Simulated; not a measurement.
# Ta4Te12Fe4, PBE: a self-consistent calculation at fixed positions

Program: an electronic-structure code (development build), plane waves with its own PAW datasets. The cell is a slab in vacuum. It was generated, and needn't be a real material.

## Input

Lengths are in Å, energies in eV and positions fractional. Keys for the starting density, mixing and convergence are left out.

```yaml
crystal:
  lattice:
    - [3.633761, 0.0, 0.0]
    - [0.39242, -7.629059, 0.0]
    - [0.0, 0.0, 33.39475301]
  atoms:
    - { symbol: Ta, position: [0.259781, 0.943392, 0.47442637] }
    - { symbol: Ta, position: [0.127595, 0.536598, 0.745469] }
    - { symbol: Ta, position: [0.827165, 0.544132, 0.31143199] }
    - { symbol: Ta, position: [0.691012, 0.123032, 0.58184451] }
    - { symbol: Te, position: [0.29717, 0.606305, 0.44340046] }
    - { symbol: Te, position: [0.187239, 0.180309, 0.71371115] }
    - { symbol: Te, position: [0.815197, 0.892693, 0.34283697] }
    - { symbol: Te, position: [0.698475, 0.475443, 0.6140389] }
    - { symbol: Te, position: [0.76329, 0.17038, 0.43542874] }
    - { symbol: Te, position: [0.7021, 0.738005, 0.70703797] }
    - { symbol: Te, position: [0.317817, 0.32935, 0.34874998] }
    - { symbol: Te, position: [0.229024, 0.904766, 0.6214531] }
    - { symbol: Te, position: [0.373841, 0.683307, 0.254531] }
    - { symbol: Te, position: [0.260914, 0.256121, 0.52812939] }
    - { symbol: Te, position: [0.843004, 0.242912, 0.25820887] }
    - { symbol: Te, position: [0.750928, 0.8086, 0.52953278] }
    - { symbol: Fe, position: [0.781395, 0.833185, 0.4160988], spin: 4.0 }
    - { symbol: Fe, position: [0.686264, 0.406004, 0.68769694], spin: 4.0 }
    - { symbol: Fe, position: [0.30054, 0.668329, 0.36690841], spin: -4.0 }
    - { symbol: Fe, position: [0.173096, 0.248144, 0.63880699], spin: -4.0 }
kpoints:
  mp_grid: { grid: [5, 3, 1], shift: [0.0, 0.5, 0.0] }
magnetization:
  spin_polarized: true
scf:
  occupations: { method: fermi_dirac }
hamiltonian:
  pseudopotentials: { kind: paw }
  xc: pbe
efield:
  axis: 3
  dipole_correction: true
  amplitude: 0.092
basis:
  ecutwfc: 420
```

## Result

- Free energy: -141409.8953 eV per cell, -7070.4948 eV per atom (its zero depends on the PAW datasets)
- Energy extrapolated to zero smearing: -141409.6599 eV per cell
- Valence electrons: 308
- k-points at the start of the run: 8
- Spin: collinear

Electrons near each atom are the smooth valence density's integral over a sphere (radii in Å: Ta 1.40, Te 1.40, Fe 1.40). The spheres may overlap, only waves up to 11 Å⁻¹ are summed, and the values aren't ionic charges. The spin moments are the program's own, from other spheres that don't overlap.

| Atom | Electrons | Spin moment, μB |
|---|---|---|
| Ta 1 | 11.15 | 0.15 |
| Ta 2 | 11.07 | -0.52 |
| Ta 3 | 11.18 | 0.11 |
| Ta 4 | 11.19 | -0.12 |
| Te 5 | 14.18 | 0.01 |
| Te 6 | 14.17 | -0.01 |
| Te 7 | 14.20 | 0.01 |
| Te 8 | 14.20 | 0.00 |
| Te 9 | 14.14 | 0.01 |
| Te 10 | 14.27 | 0.00 |
| Te 11 | 14.18 | 0.00 |
| Te 12 | 14.17 | 0.00 |
| Te 13 | 14.06 | -0.06 |
| Te 14 | 14.24 | 0.01 |
| Te 15 | 13.93 | -0.03 |
| Te 16 | 14.19 | -0.01 |
| Fe 17 | 15.72 | -2.14 |
| Fe 18 | 15.73 | 2.20 |
| Fe 19 | 15.73 | -2.13 |
| Fe 20 | 15.71 | 2.26 |

Long-wave Fourier components of the smooth valence density, as the integral over the cell of the density times exp(-iG·r), in electrons:

| h k l | d, Å | Re | Im |
|---|---|---|---|
| 0 0 1 | 33.395 | -181 | 0.46 |
| 0 0 2 | 16.697 | -26.0 | 0.02 |
| 0 0 3 | 11.132 | 75.2 | -10.4 |
| 0 0 4 | 8.349 | -3.22 | 21.5 |
| 0 1 0 | 7.629 | -13.3 | 2.03 |
| 0 1 1 | 7.437 | 17.8 | -4.46 |
| 0 1 -1 | 7.437 | -40.6 | -2.54 |
| 0 1 2 | 6.939 | 3.89 | 3.68 |
| 0 1 -2 | 6.939 | 83.0 | 9.87 |
| 0 0 5 | 6.679 | -18.9 | -10.8 |
| 0 1 3 | 6.293 | -4.36 | -2.06 |
| 0 1 -3 | 6.293 | -56.7 | -12.1 |
| 0 1 4 | 5.632 | -6.62 | 0.24 |
| 0 1 -4 | 5.632 | -1.35 | 0.43 |

This state isn't known to be the ground state.
